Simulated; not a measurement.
# Hg4Pd2, HSE06: a self-consistent calculation at fixed positions

Program: an electronic-structure code (development build), plane waves with its own PAW datasets. The cell is a known structure type with other elements put in, at an estimated volume. It was generated, and needn't be a real material.

## Input

Lengths are in Å, energies in eV and positions fractional. Keys for the starting density, mixing and convergence are left out.

```yaml
crystal:
  lattice:
    - [5.76598658, 0.0, 0.0]
    - [0.0, 6.48868524, 0.0]
    - [0.0, 0.0, 3.11706523]
  atoms:
    - { symbol: Hg, position: [0.18, 0.36, 0.0] }
    - { symbol: Hg, position: [0.82, 0.64, 0.0] }
    - { symbol: Hg, position: [0.68, 0.14, 0.5] }
    - { symbol: Hg, position: [0.32, 0.86, 0.5] }
    - { symbol: Pd, position: [0.0, 0.0, 0.0], spin: 1.0 }
    - { symbol: Pd, position: [0.5, 0.5, 0.5], spin: 1.0 }
kpoints:
  mp_grid: { grid: [2, 2, 4], shift: [0, 0, 0] }
magnetization:
  spin_polarized: true
scf:
  occupations: { method: fermi_dirac }
hamiltonian:
  pseudopotentials: { kind: paw }
  xc: hse06
basis:
  ecutwfc: 420
```

## Result

The hybrid ran on the mesh above. Its free energy and density were then corrected to a 3×3×6 mesh, by adding the change that a PBE run showed between the two meshes.

- Free energy: -69216.3782 eV per cell, -11536.0630 eV per atom (its zero depends on the PAW datasets)
- Valence electrons: 116
- k-points at the start of the run: 12
- Spin: collinear, with every site's spin moment under 0.01 μB

Electrons near each atom are the smooth valence density's integral over a sphere (radii in Å: Hg 1.40, Pd 1.40). The spheres may overlap, only waves up to 11 Å⁻¹ are summed, and the values aren't ionic charges.

| Atom | Electrons |
|---|---|
| Hg 1 | 18.75 |
| Hg 2 | 18.75 |
| Hg 3 | 18.75 |
| Hg 4 | 18.75 |
| Pd 5 | 17.66 |
| Pd 6 | 17.66 |

Long-wave Fourier components of the smooth valence density, as its integral over the cell times exp(-iG·r), in electrons:

| h k l | d, Å | Re | Im |
|---|---|---|---|
| 1 1 0 | 4.310 | 12.0 | 0.00 |
| 1 -1 0 | 4.310 | 12.0 | 0.00 |
| 0 2 0 | 3.244 | 14.9 | 0.00 |
| 2 0 0 | 2.883 | -8.16 | 0.00 |
| 1 2 0 | 2.828 | 42.1 | 0.00 |
| 1 -2 0 | 2.828 | -42.1 | 0.00 |
| 0 1 1 | 2.810 | -7.97 | 0.00 |
| 0 1 -1 | 2.810 | -7.97 | 0.00 |
| 1 0 1 | 2.742 | 41.3 | 0.00 |
| 1 0 -1 | 2.742 | 41.3 | 0.00 |
| 2 1 0 | 2.635 | -26.3 | 0.00 |
| 2 -1 0 | 2.635 | 26.3 | 0.00 |
| 1 1 1 | 2.526 | -29.5 | 0.00 |
| 1 1 -1 | 2.526 | -29.5 | 0.00 |

This state isn't known to be the ground state.
